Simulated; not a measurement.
# O10V4Pb2, r2SCAN: a self-consistent calculation at fixed positions

Program: an electronic-structure code (development build), plane waves with its own PAW datasets. The cell is a known structure type with other elements put in, at an estimated volume. It was generated, and needn't be a real material.

## Input

Lengths are in Å, energies in eV and positions fractional. Keys for the starting density, mixing and convergence are left out.

```yaml
crystal:
  lattice:
    - [11.757333, 0.0, 0.0]
    - [0.0, 3.756095, 0.0]
    - [0.0, 0.0, 4.943531]
  atoms:
    - { symbol: O, position: [0.42595, 0.75, 0.50381] }
    - { symbol: O, position: [0.07405, 0.75, 0.50381] }
    - { symbol: O, position: [0.92595, 0.25, 0.49619] }
    - { symbol: O, position: [0.57405, 0.25, 0.49619] }
    - { symbol: O, position: [0.25, 0.25, 0.5111] }
    - { symbol: O, position: [0.75, 0.75, 0.4889] }
    - { symbol: V, position: [0.40212, 0.25, 0.39067] }
    - { symbol: V, position: [0.09788, 0.25, 0.39067] }
    - { symbol: V, position: [0.90212, 0.75, 0.60933] }
    - { symbol: V, position: [0.59788, 0.75, 0.60933] }
    - { symbol: Pb, position: [0.25, 0.75, 0.85362] }
    - { symbol: Pb, position: [0.75, 0.25, 0.14638] }
    - { symbol: O, position: [0.38565, 0.25, 0.0541] }
    - { symbol: O, position: [0.11435, 0.25, 0.0541] }
    - { symbol: O, position: [0.88565, 0.75, 0.9459] }
    - { symbol: O, position: [0.61435, 0.75, 0.9459] }
kpoints:
  mp_grid: { grid: [2, 5, 4], shift: [0.5, 0.0, 0.5] }
magnetization:
  spin_polarized: false
scf:
  occupations: { method: fermi_dirac }
  lower_state_search: "off"
hamiltonian:
  pseudopotentials: { kind: paw }
  xc: r2scan
basis:
  ecutwfc: 500
```

## Result

- Free energy: -41205.1391 eV per cell, -2575.3212 eV per atom (its zero depends on the PAW datasets)
- Energy extrapolated to zero smearing: -41205.0035 eV per cell
- Valence electrons: 140
- k-points at the start of the run: 6
- Spin: not polarised

Electrons near each atom are the smooth valence density's integral over a sphere (radii in Å: O 0.95, V 1.40, Pb 1.40). The spheres may overlap, only waves up to 11 Å⁻¹ are summed, and the values aren't ionic charges.

| Atom | Electrons |
|---|---|
| O 1 | 5.73 |
| O 2 | 5.73 |
| O 3 | 5.73 |
| O 4 | 5.73 |
| O 5 | 5.75 |
| O 6 | 5.75 |
| V 7 | 13.44 |
| V 8 | 13.44 |
| V 9 | 13.44 |
| V 10 | 13.44 |
| Pb 11 | 11.77 |
| Pb 12 | 11.77 |
| O 13 | 5.70 |
| O 14 | 5.70 |
| O 15 | 5.70 |
| O 16 | 5.70 |

Long-wave Fourier components of the smooth valence density, as its integral over the cell times exp(-iG·r), in electrons:

| h k l | d, Å | Re | Im |
|---|---|---|---|
| 2 0 0 | 5.879 | -2.64 | 0.00 |
| 0 0 1 | 4.944 | -31.9 | 0.00 |
| 1 0 1 | 4.557 | -2.65 | 0.00 |
| 1 0 -1 | 4.557 | 2.65 | 0.00 |
| 2 0 1 | 3.784 | -20.0 | 0.00 |
| 2 0 -1 | 3.784 | -20.0 | 0.00 |
| 1 1 0 | 3.578 | -17.6 | 0.00 |
| 1 -1 0 | 3.578 | 17.6 | 0.00 |
| 3 0 1 | 3.071 | -37.9 | 0.00 |
| 3 0 -1 | 3.071 | 37.9 | 0.00 |
| 0 1 1 | 2.991 | -38.5 | 0.00 |
| 0 1 -1 | 2.991 | 38.5 | 0.00 |
| 4 0 0 | 2.939 | -23.6 | 0.00 |
| 1 1 1 | 2.898 | 13.0 | 0.00 |

This state isn't known to be the ground state.
